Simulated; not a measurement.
# Cl2B2N2H10, r2SCAN: a self-consistent calculation at fixed positions

Program: an electronic-structure code (development build), plane waves with its own PAW datasets. The cell is a known structure type with other elements put in, at an estimated volume, with no exact symmetry. It was generated, and needn't be a real material.

## Input

Lengths are in Å, energies in eV and positions fractional. Keys for the starting density, mixing and convergence are left out.

```yaml
crystal:
  lattice:
    - [3.41618567, 3.01427945, -0.0114373]
    - [3.40855945, -3.00564914, -0.00317506]
    - [0.01807662, 0.01156572, -8.45903242]
  atoms:
    - { symbol: Cl, position: [0.668606, 0.327814, 0.152081] }
    - { symbol: Cl, position: [0.323846, 0.667715, 0.66347] }
    - { symbol: B, position: [0.861516, 0.153002, 0.972173] }
    - { symbol: B, position: [0.134193, 0.85134, 0.483438] }
    - { symbol: "N", position: [0.111512, 0.899013, 0.044829] }
    - { symbol: "N", position: [0.900473, 0.113975, 0.544683] }
    - { symbol: H, position: [0.965449, 0.316873, 0.922847] }
    - { symbol: H, position: [0.035478, 0.686641, 0.414562] }
    - { symbol: H, position: [0.69736, 0.005553, 0.899607] }
    - { symbol: H, position: [0.318309, 0.981083, 0.409344] }
    - { symbol: H, position: [0.219641, 0.787929, 0.95209] }
    - { symbol: H, position: [0.786356, 0.214615, 0.467442] }
    - { symbol: H, position: [0.997126, 0.737031, 0.127673] }
    - { symbol: H, position: [0.008789, 0.242738, 0.629518] }
    - { symbol: H, position: [0.252664, 0.973043, 0.123164] }
    - { symbol: H, position: [0.732449, 0.021467, 0.609517] }
kpoints:
  mp_grid: { grid: [4, 4, 2], shift: [0.5, 0.0, 0.0] }
magnetization:
  spin_polarized: false
scf:
  occupations: { method: cold, width: 0.0193 }
  lower_state_search: "off"
hamiltonian:
  pseudopotentials: { kind: paw }
  xc: r2scan
basis:
  ecutwfc: 500
```

## Result

- Free energy: -3415.7717 eV per cell, -213.4857 eV per atom (its zero depends on the PAW datasets)
- Energy extrapolated to zero smearing: -3415.7717 eV per cell
- Valence electrons: 40
- k-points at the start of the run: 16
- Spin: not polarised

Electrons near each atom are the smooth valence density's integral over a sphere (radii in Å: Cl 1.28, B 1.15, N 1.02, H 0.66). The spheres may overlap, only waves up to 11 Å⁻¹ are summed, and the values aren't ionic charges.

| Atom | Electrons |
|---|---|
| Cl 1 | 6.33 |
| Cl 2 | 6.32 |
| B 3 | 3.71 |
| B 4 | 3.70 |
| N 5 | 5.45 |
| N 6 | 5.61 |
| H 7 | 0.97 |
| H 8 | 0.90 |
| H 9 | 0.78 |
| H 10 | 0.78 |
| H 11 | 0.93 |
| H 12 | 1.15 |
| H 13 | 0.70 |
| H 14 | 0.82 |
| H 15 | 0.96 |
| H 16 | 0.87 |

Long-wave Fourier components of the smooth valence density, as its integral over the cell times exp(-iG·r), in electrons:

| h k l | d, Å | Re | Im |
|---|---|---|---|
| 0 0 1 | 8.459 | 0.31 | 0.45 |
| 1 0 0 | 4.520 | 7.19 | -0.32 |
| 0 1 0 | 4.509 | 6.75 | -0.27 |
| 0 0 2 | 4.229 | 9.60 | -11.3 |
| 1 0 1 | 3.995 | 3.24 | 2.25 |
| 0 1 1 | 3.980 | -3.56 | -2.01 |
| 1 0 -1 | 3.979 | -3.92 | 1.85 |
| 0 1 -1 | 3.978 | 3.42 | -1.82 |
| 1 1 0 | 3.412 | 19.3 | -0.31 |
| 1 1 1 | 3.169 | 0.11 | -0.16 |
| 1 1 -1 | 3.160 | 0.28 | -0.69 |
| 1 0 2 | 3.096 | 8.37 | 0.99 |
| 0 1 2 | 3.086 | 7.77 | 0.15 |
| 0 1 -2 | 3.084 | 8.46 | -1.43 |

This state isn't known to be the ground state.
